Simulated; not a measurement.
# Cu4Ga4Se7, PBE +U: a self-consistent calculation at fixed positions

Program: an electronic-structure code (development build), plane waves with its own PAW datasets. The cell is a crystal's, with a point defect. It was generated, and needn't be a real material.

## Input

Lengths are in Å, energies in eV and positions fractional. Keys for the starting density, mixing and convergence are left out.

```yaml
crystal:
  lattice:
    - [-2.73274, 8.292733, 5.532553]
    - [5.522455, 0.025989, -0.010697]
    - [2.784717, 2.755148, -5.492157]
  atoms:
    - { symbol: Cu, position: [0.000509, 0.986711, 0.003297], spin: 1.0 }
    - { symbol: Cu, position: [0.497921, 0.998551, 0.500436], spin: 1.0 }
    - { symbol: Cu, position: [0.368791, 0.252306, 0.862451], spin: 1.0 }
    - { symbol: Cu, position: [0.871656, 0.241073, 0.378038], spin: 1.0 }
    - { symbol: Ga, position: [0.248332, 0.505224, 0.26458], spin: 0.0 }
    - { symbol: Ga, position: [0.753283, 0.494289, 0.755955], spin: 0.0 }
    - { symbol: Ga, position: [0.126126, 0.740869, 0.618345], spin: 0.0 }
    - { symbol: Ga, position: [0.613086, 0.746657, 0.125215], spin: 0.0 }
    - { symbol: Se, position: [0.187105, 0.379881, 0.925152], spin: 0.0 }
    - { symbol: Se, position: [0.699387, 0.35877, 0.453264], spin: 0.0 }
    - { symbol: Se, position: [0.322883, 0.112699, 0.586657], spin: 0.0 }
    - { symbol: Se, position: [0.813481, 0.118225, 0.060429], spin: 0.0 }
    - { symbol: Se, position: [0.9323, 0.87048, 0.69885], spin: 0.0 }
    - { symbol: Se, position: [0.062469, 0.632244, 0.309899], spin: 0.0 }
    - { symbol: Se, position: [0.56663, 0.62709, 0.814188], spin: 0.0 }
kpoints:
  mp_grid: { grid: [2, 4, 3], shift: [0.0, 0.5, 0.0] }
magnetization:
  spin_polarized: true
scf:
  occupations: { method: methfessel_paxton, width: 0.1026 }
  lower_state_search: "off"
hamiltonian:
  pseudopotentials: { kind: paw }
  xc: pbe
  hubbard:
    projectors: all-electron-ortho-atomic
    sites: [{ species: Cu, l: d, u_eff: 5.4 }]
total_charge: -1
basis:
  ecutwfc: 420
```

## Result

- Free energy: -79909.4093 eV per cell, -5327.2940 eV per atom (its zero depends on the PAW datasets)
- Energy extrapolated to zero smearing: -79909.4088 eV per cell
- Valence electrons: 241
- k-points at the start of the run: 12
- Spin: collinear

Electrons near each atom are the smooth valence density's integral over a sphere (radii in Å: Cu 1.40, Ga 1.40, Se 1.40). The spheres may overlap, only waves up to 11 Å⁻¹ are summed, and the values aren't ionic charges. The spin moments are the program's own, from other spheres that don't overlap.

| Atom | Electrons | Spin moment, μB |
|---|---|---|
| Cu 1 | 18.87 | 0.01 |
| Cu 2 | 18.56 | 0.00 |
| Cu 3 | 18.69 | 0.00 |
| Cu 4 | 18.81 | 0.01 |
| Ga 5 | 12.04 | 0.07 |
| Ga 6 | 12.34 | 0.01 |
| Ga 7 | 12.28 | 0.00 |
| Ga 8 | 12.01 | 0.05 |
| Se 9 | 15.24 | 0.02 |
| Se 10 | 15.26 | 0.02 |
| Se 11 | 15.29 | 0.02 |
| Se 12 | 15.25 | 0.02 |
| Se 13 | 15.25 | 0.00 |
| Se 14 | 15.32 | 0.03 |
| Se 15 | 15.23 | 0.01 |

Long-wave Fourier components of the smooth valence density, as its integral over the cell times exp(-iG·r), in electrons:

| h k l | d, Å | Re | Im |
|---|---|---|---|
| 1 0 0 | 9.900 | 14.3 | 6.23 |
| 0 0 1 | 6.087 | -6.23 | 18.4 |
| 1 0 -1 | 5.497 | 0.25 | 15.6 |
| 2 0 0 | 4.950 | 0.89 | 5.99 |
| 1 -1 -1 | 4.942 | 24.2 | -5.88 |
| 0 1 0 | 4.927 | 4.34 | -18.7 |
| 1 0 1 | 4.921 | 23.5 | -22.6 |
| 0 1 1 | 4.837 | -7.64 | 6.83 |
| 1 -1 0 | 4.795 | 8.03 | -4.29 |
| 1 1 0 | 4.106 | 5.81 | 14.3 |
| 2 -1 -1 | 4.098 | -2.41 | -14.1 |
| 2 0 -1 | 4.096 | 9.66 | -9.38 |
| 1 1 1 | 3.924 | 12.5 | -6.45 |
| 2 -1 0 | 3.887 | -12.5 | -2.39 |

This state isn't known to be the ground state.
